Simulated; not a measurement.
# O2Cd2Br6, a composed functional: a self-consistent calculation at fixed positions

Program: an electronic-structure code (development build), plane waves with its own PAW datasets. The cell is a known structure type with other elements put in, at an estimated volume, with no exact symmetry. It was generated, and needn't be a real material.

## Input

Lengths are in Å, energies in eV and positions fractional. Keys for the starting density, mixing and convergence are left out.

```yaml
crystal:
  lattice:
    - [-0.08358065, 3.93152467, -0.04814167]
    - [8.33028723, -2.14832817, 0.04461336]
    - [3.65251856, 0.02540736, -8.51956995]
  atoms:
    - { symbol: O, position: [0.761021, 0.473686, 0.573524] }
    - { symbol: O, position: [0.176802, 0.538219, 0.420677] }
    - { symbol: Cd, position: [0.205198, 0.381641, 0.697978] }
    - { symbol: Cd, position: [0.726644, 0.613549, 0.276808] }
    - { symbol: Br, position: [0.44271, 0.641473, 0.724607] }
    - { symbol: Br, position: [0.629852, 0.349967, 0.230385] }
    - { symbol: Br, position: [0.619597, 0.224259, 0.934028] }
    - { symbol: Br, position: [0.38596, 0.785384, 0.05577] }
    - { symbol: Br, position: [0.017968, 0.066557, 0.650196] }
    - { symbol: Br, position: [0.967004, 0.906557, 0.360047] }
kpoints:
  mp_grid: { grid: [5, 3, 2], shift: [0.0, 0.0, 0.5] }
magnetization:
  spin_polarized: false
scf:
  occupations: { method: cold, width: 0.0331 }
  lower_state_search: "off"
hamiltonian:
  pseudopotentials: { kind: paw }
  xc: { exchange: b88, correlation: vwn5 }
basis:
  ecutwfc: 420
```

## Result

- Free energy: -34813.5144 eV per cell, -3481.3514 eV per atom (its zero depends on the PAW datasets)
- Energy extrapolated to zero smearing: -34813.5137 eV per cell
- Valence electrons: 94
- k-points at the start of the run: 15
- Spin: not polarised

Electrons near each atom are the smooth valence density's integral over a sphere (radii in Å: O 0.95, Cd 1.40, Br 1.40). The spheres may overlap, only waves up to 11 Å⁻¹ are summed, and the values aren't ionic charges.

| Atom | Electrons |
|---|---|
| O 1 | 5.38 |
| O 2 | 5.38 |
| Cd 3 | 18.84 |
| Cd 4 | 18.73 |
| Br 5 | 6.07 |
| Br 6 | 6.01 |
| Br 7 | 5.92 |
| Br 8 | 5.97 |
| Br 9 | 5.86 |
| Br 10 | 5.85 |

Long-wave Fourier components of the smooth valence density, as its integral over the cell times exp(-iG·r), in electrons:

| h k l | d, Å | Re | Im |
|---|---|---|---|
| 0 0 1 | 8.527 | -15.8 | -0.35 |
| 0 1 0 | 7.619 | -33.3 | 0.63 |
| 0 1 1 | 7.273 | 36.6 | 1.02 |
| 0 1 -1 | 4.819 | -10.1 | -1.28 |
| 0 1 2 | 4.560 | 10.4 | 3.95 |
| 0 0 2 | 4.263 | -26.3 | -6.16 |
| 0 2 1 | 4.134 | -36.2 | -0.56 |
| 1 -1 0 | 3.850 | 15.8 | 2.22 |
| 0 2 0 | 3.809 | 7.26 | 0.46 |
| 1 0 0 | 3.759 | 0.08 | 2.85 |
| 0 2 2 | 3.636 | 10.3 | 1.48 |
| 1 -1 -1 | 3.612 | 15.4 | -0.57 |
| 1 0 1 | 3.603 | 14.3 | 6.30 |
| 1 -1 1 | 3.414 | -34.2 | -4.32 |

This state isn't known to be the ground state.
